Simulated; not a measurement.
# Hg2Bi4Se8, PBE: a self-consistent calculation at fixed positions

Program: an electronic-structure code (development build), plane waves with its own PAW datasets. The cell is a known structure type with other elements put in, at an estimated volume. It was generated, and needn't be a real material.

## Input

Lengths are in Å, energies in eV and positions fractional. Keys for the starting density, mixing and convergence are left out.

```yaml
crystal:
  lattice:
    - [0.0, 4.240846, 0.0]
    - [7.400589, -2.120423, 0.0]
    - [-0.479404, 2.120423, -12.870184]
  atoms:
    - { symbol: Hg, position: [0.0, 0.0, 0.0] }
    - { symbol: Hg, position: [0.0, 0.5, 0.5] }
    - { symbol: Bi, position: [0.226, 0.0841, 0.6321] }
    - { symbol: Bi, position: [0.774, 0.9159, 0.3679] }
    - { symbol: Bi, position: [0.3499, 0.5619, 0.8621] }
    - { symbol: Bi, position: [0.6501, 0.4381, 0.1379] }
    - { symbol: Se, position: [0.6859, 0.307, 0.9352] }
    - { symbol: Se, position: [0.3141, 0.693, 0.0648] }
    - { symbol: Se, position: [0.9991, 0.8281, 0.8299] }
    - { symbol: Se, position: [0.0009, 0.1719, 0.1701] }
    - { symbol: Se, position: [0.6244, 0.8208, 0.572] }
    - { symbol: Se, position: [0.3756, 0.1792, 0.428] }
    - { symbol: Se, position: [0.8432, 0.3621, 0.6757] }
    - { symbol: Se, position: [0.1568, 0.6379, 0.3243] }
kpoints:
  mp_grid: { grid: [5, 3, 2], shift: [0.0, 0.0, 0.5] }
magnetization:
  spin_polarized: false
scf:
  occupations: { method: gaussian, width: 0.0188 }
  lower_state_search: "off"
hamiltonian:
  pseudopotentials: { kind: paw }
  xc: pbe
basis:
  ecutwfc: 420
```

## Result

- Free energy: -120970.2534 eV per cell, -8640.7324 eV per atom (its zero depends on the PAW datasets)
- Energy extrapolated to zero smearing: -120970.2534 eV per cell
- Valence electrons: 228
- k-points at the start of the run: 15
- Spin: not polarised

Electrons near each atom are the smooth valence density's integral over a sphere (radii in Å: Hg 1.40, Bi 1.40, Se 1.40). The spheres may overlap, only waves up to 11 Å⁻¹ are summed, and the values aren't ionic charges.

| Atom | Electrons |
|---|---|
| Hg 1 | 18.60 |
| Hg 2 | 18.58 |
| Bi 3 | 12.64 |
| Bi 4 | 12.64 |
| Bi 5 | 12.63 |
| Bi 6 | 12.63 |
| Se 7 | 14.96 |
| Se 8 | 14.96 |
| Se 9 | 15.00 |
| Se 10 | 15.00 |
| Se 11 | 14.95 |
| Se 12 | 14.95 |
| Se 13 | 14.97 |
| Se 14 | 14.97 |

Long-wave Fourier components of the smooth valence density, as its integral over the cell times exp(-iG·r), in electrons:

| h k l | d, Å | Re | Im |
|---|---|---|---|
| 0 0 1 | 12.870 | 0.79 | 0.00 |
| 0 1 0 | 7.396 | -4.50 | 0.00 |
| 0 1 -1 | 6.518 | 1.43 | 0.00 |
| 0 0 2 | 6.435 | 34.4 | 0.00 |
| 0 1 1 | 6.311 | -1.12 | 0.00 |
| 0 1 -2 | 4.947 | 24.9 | 0.00 |
| 0 1 2 | 4.768 | -12.7 | 0.00 |
| 0 0 3 | 4.290 | 1.84 | 0.00 |
| 1 0 0 | 4.033 | 32.9 | 0.00 |
| 1 -1 1 | 4.033 | 32.9 | 0.00 |
| 1 0 1 | 4.020 | -5.77 | 0.00 |
| 1 -1 0 | 4.020 | -5.77 | 0.00 |
| 0 1 -3 | 3.772 | 24.6 | 0.00 |
| 0 2 0 | 3.698 | 0.28 | 0.00 |

This state isn't known to be the ground state.
